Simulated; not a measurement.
# Na6P2S8, a composed functional: a self-consistent calculation at fixed positions

Program: an electronic-structure code (development build), plane waves with its own PAW datasets. The cell is a slab in vacuum. It was generated, and needn't be a real material.

## Input

Lengths are in Å, energies in eV and positions fractional. Keys for the starting density, mixing and convergence are left out.

```yaml
crystal:
  lattice:
    - [7.055581, 0.0, 0.0]
    - [-0.006441, -7.174648, 0.0]
    - [0.0, 0.0, 23.2376702]
  atoms:
    - { symbol: Na, position: [0.98925, 0.457979, 0.57941592] }
    - { symbol: Na, position: [0.515898, 0.552605, 0.42440751] }
    - { symbol: Na, position: [0.487531, 0.060114, 0.42536303] }
    - { symbol: Na, position: [0.997237, 0.94564, 0.5833996] }
    - { symbol: Na, position: [0.0208, 0.030612, 0.42332099] }
    - { symbol: Na, position: [0.51371, 0.492392, 0.58013074] }
    - { symbol: P, position: [0.988247, 0.516227, 0.42805339] }
    - { symbol: P, position: [0.524433, 0.997452, 0.58481394] }
    - { symbol: S, position: [0.321894, 0.173775, 0.53758962] }
    - { symbol: S, position: [0.37086, 0.80342, 0.63394864] }
    - { symbol: S, position: [0.674216, 0.190743, 0.63421462] }
    - { symbol: S, position: [0.700017, 0.837304, 0.52614061] }
    - { symbol: S, position: [0.810706, 0.310867, 0.48422853] }
    - { symbol: S, position: [0.803935, 0.689567, 0.36578538] }
    - { symbol: S, position: [0.18155, 0.371219, 0.37722508] }
    - { symbol: S, position: [0.151001, 0.657887, 0.4795666] }
kpoints:
  mp_grid: { grid: [3, 3, 1], shift: [0.5, 0.0, 0.0] }
magnetization:
  spin_polarized: false
scf:
  occupations: { method: fermi_dirac, width: 0.0162 }
  lower_state_search: "off"
hamiltonian:
  pseudopotentials: { kind: paw }
  xc: { exchange: { slater: 0.23, b88: 0.77 }, correlation: vwn5 }
efield:
  axis: 3
  dipole_correction: true
  amplitude: -0.068
basis:
  ecutwfc: 420
```

## Result

- Free energy: -17775.9539 eV per cell, -1110.9971 eV per atom (its zero depends on the PAW datasets)
- Energy extrapolated to zero smearing: -17775.9539 eV per cell
- Valence electrons: 112
- k-points at the start of the run: 5
- Spin: not polarised

Electrons near each atom are the smooth valence density's integral over a sphere (radii in Å: Na 1.40, P 1.39, S 1.32). The spheres may overlap, only waves up to 11 Å⁻¹ are summed, and the values aren't ionic charges.

| Atom | Electrons |
|---|---|
| Na 1 | 8.16 |
| Na 2 | 8.25 |
| Na 3 | 8.11 |
| Na 4 | 8.23 |
| Na 5 | 8.18 |
| Na 6 | 8.26 |
| P 7 | 5.12 |
| P 8 | 5.08 |
| S 9 | 5.34 |
| S 10 | 5.38 |
| S 11 | 5.40 |
| S 12 | 5.36 |
| S 13 | 5.26 |
| S 14 | 5.21 |
| S 15 | 5.40 |
| S 16 | 5.58 |

Long-wave Fourier components of the smooth valence density, as its integral over the cell times exp(-iG·r), in electrons:

| h k l | d, Å | Re | Im |
|---|---|---|---|
| 0 0 1 | 23.238 | -95.2 | 2.47 |
| 0 0 2 | 11.619 | 53.7 | -3.25 |
| 0 0 3 | 7.746 | -7.85 | 1.98 |
| 0 1 0 | 7.175 | -2.12 | -0.80 |
| 1 0 0 | 7.056 | -0.99 | 3.40 |
| 0 1 1 | 6.855 | 2.31 | 6.08 |
| 0 1 -1 | 6.855 | 1.25 | -3.62 |
| 1 0 1 | 6.751 | -1.08 | -7.63 |
| 1 0 -1 | 6.751 | 1.45 | 2.35 |
| 0 1 2 | 6.105 | -1.20 | -7.21 |
| 0 1 -2 | 6.105 | -0.70 | 3.27 |
| 1 0 2 | 6.031 | 3.88 | 6.22 |
| 1 0 -2 | 6.031 | -0.83 | -4.15 |
| 0 0 4 | 5.809 | -24.5 | 0.33 |

This state isn't known to be the ground state.
